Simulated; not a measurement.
# Te4In4Br4, PBEsol: a self-consistent calculation at fixed positions

Program: an electronic-structure code (development build), plane waves with its own PAW datasets. The cell is strained, with displaced atoms. It was generated, and needn't be a real material.

## Input

Lengths are in Å, energies in eV and positions fractional. Keys for the starting density, mixing and convergence are left out.

```yaml
crystal:
  lattice:
    - [7.16315, 0.000293, -3.0e-06]
    - [0.000302, 7.384028, 0.00013]
    - [3.394872, 0.000266, 7.204591]
  atoms:
    - { symbol: Te, position: [0.775309, 0.149317, 0.425967] }
    - { symbol: Te, position: [0.717203, 0.651562, 0.072309] }
    - { symbol: Te, position: [0.289016, 0.865665, 0.529776] }
    - { symbol: Te, position: [0.274402, 0.34984, 0.930629] }
    - { symbol: In, position: [0.872571, 0.280769, 0.098613] }
    - { symbol: In, position: [0.624024, 0.796044, 0.390474] }
    - { symbol: In, position: [0.15548, 0.691845, 0.88251] }
    - { symbol: In, position: [0.352561, 0.203365, 0.619143] }
    - { symbol: Br, position: [0.779316, 0.067584, 0.951131] }
    - { symbol: Br, position: [0.710851, 0.599301, 0.538878] }
    - { symbol: Br, position: [0.264538, 0.894132, 0.094821] }
    - { symbol: Br, position: [0.281122, 0.375287, 0.428966] }
kpoints:
  mp_grid: { grid: [3, 3, 3], shift: [0.5, 0.5, 0.5] }
magnetization:
  spin_polarized: false
scf:
  occupations: { method: gaussian, width: 0.0431 }
  lower_state_search: "off"
hamiltonian:
  pseudopotentials: { kind: paw }
  xc: pbesol
basis:
  ecutwfc: 420
```

## Result

- Free energy: -60653.5137 eV per cell, -5054.4595 eV per atom (its zero depends on the PAW datasets)
- Energy extrapolated to zero smearing: -60653.5137 eV per cell
- Valence electrons: 144
- k-points at the start of the run: 14
- Spin: not polarised

Electrons near each atom are the smooth valence density's integral over a sphere (radii in Å: Te 1.40, In 1.40, Br 1.40). The spheres may overlap, only waves up to 11 Å⁻¹ are summed, and the values aren't ionic charges.

| Atom | Electrons |
|---|---|
| Te 1 | 14.23 |
| Te 2 | 14.18 |
| Te 3 | 14.47 |
| Te 4 | 14.27 |
| In 5 | 11.81 |
| In 6 | 12.33 |
| In 7 | 11.43 |
| In 8 | 11.91 |
| Br 9 | 6.27 |
| Br 10 | 6.41 |
| Br 11 | 6.04 |
| Br 12 | 6.30 |

Long-wave Fourier components of the smooth valence density, as its integral over the cell times exp(-iG·r), in electrons:

| h k l | d, Å | Re | Im |
|---|---|---|---|
| 0 1 0 | 7.384 | 2.69 | -0.80 |
| 0 0 1 | 7.205 | -1.07 | -5.20 |
| 1 0 0 | 6.480 | -8.79 | -2.26 |
| 1 0 1 | 6.347 | 55.4 | 0.85 |
| 0 1 1 | 5.157 | -19.3 | -3.96 |
| 0 1 -1 | 5.157 | -26.0 | 2.55 |
| 1 1 0 | 4.870 | -5.01 | -7.13 |
| 1 -1 0 | 4.870 | -1.51 | 8.63 |
| 1 1 1 | 4.814 | -20.8 | 2.55 |
| 1 -1 1 | 4.813 | 20.8 | 4.05 |
| 1 0 -1 | 4.037 | -11.0 | 1.41 |
| 1 0 2 | 3.942 | -0.78 | 2.71 |
| 0 2 0 | 3.692 | -36.3 | -1.09 |
| 0 0 2 | 3.602 | 46.5 | 4.59 |

This state isn't known to be the ground state.
